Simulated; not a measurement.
# TbSi2Pd2, r2SCAN: a self-consistent calculation at fixed positions

Program: an electronic-structure code (development build), plane waves with its own PAW datasets. The cell matches entry 1538945 of the Crystallography Open Database, at 0.978 times its volume per atom.

## Input

Lengths are in Å, energies in eV and positions fractional. Keys for the starting density, mixing and convergence are left out.

```yaml
crystal:
  lattice:
    - [0.0, 4.103011, 0.0]
    - [4.103011, 0.0, 0.0]
    - [2.051506, 2.051506, -4.899992]
  atoms:
    - { symbol: Tb, position: [0.0, 0.0, 0.0] }
    - { symbol: Si, position: [0.385, 0.385, 0.23] }
    - { symbol: Si, position: [0.615, 0.615, 0.77] }
    - { symbol: Pd, position: [0.75, 0.25, 0.5] }
    - { symbol: Pd, position: [0.25, 0.75, 0.5] }
kpoints:
  mp_grid: { grid: [5, 5, 4], shift: [0.0, 0.0, 0.5] }
magnetization:
  spin_polarized: false
scf:
  occupations: { method: fermi_dirac, width: 0.0412 }
  lower_state_search: standard
hamiltonian:
  pseudopotentials: { kind: paw }
  xc: r2scan
basis:
  ecutwfc: 500
```

## Result

- Free energy: -25205.5701 eV per cell, -5041.1140 eV per atom (its zero depends on the PAW datasets)
- Energy extrapolated to zero smearing: -25205.5581 eV per cell
- Valence electrons: 63
- k-points at the start of the run: 50 (the crystal's symmetry wasn't imposed)
- Spin: not polarised

Electrons near each atom are the smooth valence density's integral over a sphere (radii in Å: Tb 1.40, Si 1.40, Pd 1.40). The spheres may overlap, only waves up to 11 Å⁻¹ are summed, and the values aren't ionic charges.

| Atom | Electrons |
|---|---|
| Tb 1 | 16.79 |
| Si 2 | 3.84 |
| Si 3 | 3.84 |
| Pd 4 | 17.65 |
| Pd 5 | 17.65 |

Long-wave Fourier components of the smooth valence density, as its integral over the cell times exp(-iG·r), in electrons:

| h k l | d, Å | Re | Im |
|---|---|---|---|
| 0 0 1 | 4.900 | -14.3 | 0.00 |
| 0 1 1 | 3.785 | 10.7 | 0.00 |
| 1 0 1 | 3.785 | 10.7 | 0.00 |
| 0 1 0 | 3.785 | 10.7 | 0.00 |
| 1 0 0 | 3.785 | 10.7 | 0.00 |
| 1 -1 0 | 2.901 | -9.53 | 0.00 |
| 1 1 1 | 2.901 | -9.53 | 0.00 |
| 0 1 2 | 2.556 | 10.7 | 0.00 |
| 1 0 2 | 2.556 | 10.7 | 0.00 |
| 0 1 -1 | 2.556 | 10.7 | 0.00 |
| 1 0 -1 | 2.556 | 10.7 | 0.00 |
| 1 1 2 | 2.497 | 29.7 | 0.00 |
| 1 -1 1 | 2.497 | 29.7 | 0.00 |
| 1 -1 -1 | 2.497 | 29.7 | 0.00 |

This state isn't known to be the ground state.
